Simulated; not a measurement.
# Ti2S2, r2SCAN: a self-consistent calculation at fixed positions

Program: an electronic-structure code (development build), plane waves with its own PAW datasets. The cell is a known structure type with other elements put in, at an estimated volume. It was generated, and needn't be a real material.

## Input

Lengths are in Å, energies in eV and positions fractional. Keys for the starting density, mixing and convergence are left out.

```yaml
crystal:
  lattice:
    - [3.397986, 0.0, 0.0]
    - [-1.698993, 2.942746, 0.0]
    - [0.0, 0.0, 5.93933]
  atoms:
    - { symbol: Ti, position: [0.0, 0.0, 0.0] }
    - { symbol: Ti, position: [0.0, 0.0, 0.5] }
    - { symbol: S, position: [0.3333, 0.6667, 0.25] }
    - { symbol: S, position: [0.6666, 0.3333, 0.75] }
kpoints:
  mp_grid: { grid: [6, 6, 3], shift: [0.0, 0.0, 0.0] }
magnetization:
  spin_polarized: false
scf:
  occupations: { method: fermi_dirac, width: 0.0666 }
  lower_state_search: "off"
hamiltonian:
  pseudopotentials: { kind: paw }
  xc: r2scan
basis:
  ecutwfc: 500
```

## Result

- Free energy: -6826.6050 eV per cell, -1706.6513 eV per atom (its zero depends on the PAW datasets)
- Energy extrapolated to zero smearing: -6826.5805 eV per cell
- Valence electrons: 36
- k-points at the start of the run: 26
- Spin: not polarised

Electrons near each atom are the smooth valence density's integral over a sphere (radii in Å: Ti 1.40, S 1.32). The spheres may overlap, only waves up to 11 Å⁻¹ are summed, and the values aren't ionic charges.

| Atom | Electrons |
|---|---|
| Ti 1 | 11.19 |
| Ti 2 | 11.19 |
| S 3 | 5.72 |
| S 4 | 5.72 |

Long-wave Fourier components of the smooth valence density, as its integral over the cell times exp(-iG·r), in electrons:

| h k l | d, Å | Re | Im |
|---|---|---|---|
| 0 0 2 | 2.970 | 9.22 | 0.00 |
| 0 1 0 | 2.943 | 11.9 | 0.00 |
| 1 0 0 | 2.943 | 11.9 | 0.00 |
| 1 -1 0 | 2.943 | 11.9 | 0.00 |
| 0 1 1 | 2.637 | 3.54 | 0.00 |
| 0 1 -1 | 2.637 | -3.54 | 0.00 |
| 1 0 1 | 2.637 | -3.54 | 0.00 |
| 1 0 -1 | 2.637 | 3.54 | 0.00 |
| 1 -1 1 | 2.637 | 3.54 | 0.00 |
| 1 -1 -1 | 2.637 | -3.54 | 0.00 |
| 0 1 2 | 2.090 | 11.1 | 0.00 |
| 0 1 -2 | 2.090 | 11.1 | 0.00 |
| 1 0 2 | 2.090 | 11.1 | 0.00 |
| 1 0 -2 | 2.090 | 11.1 | 0.00 |

This state isn't known to be the ground state.
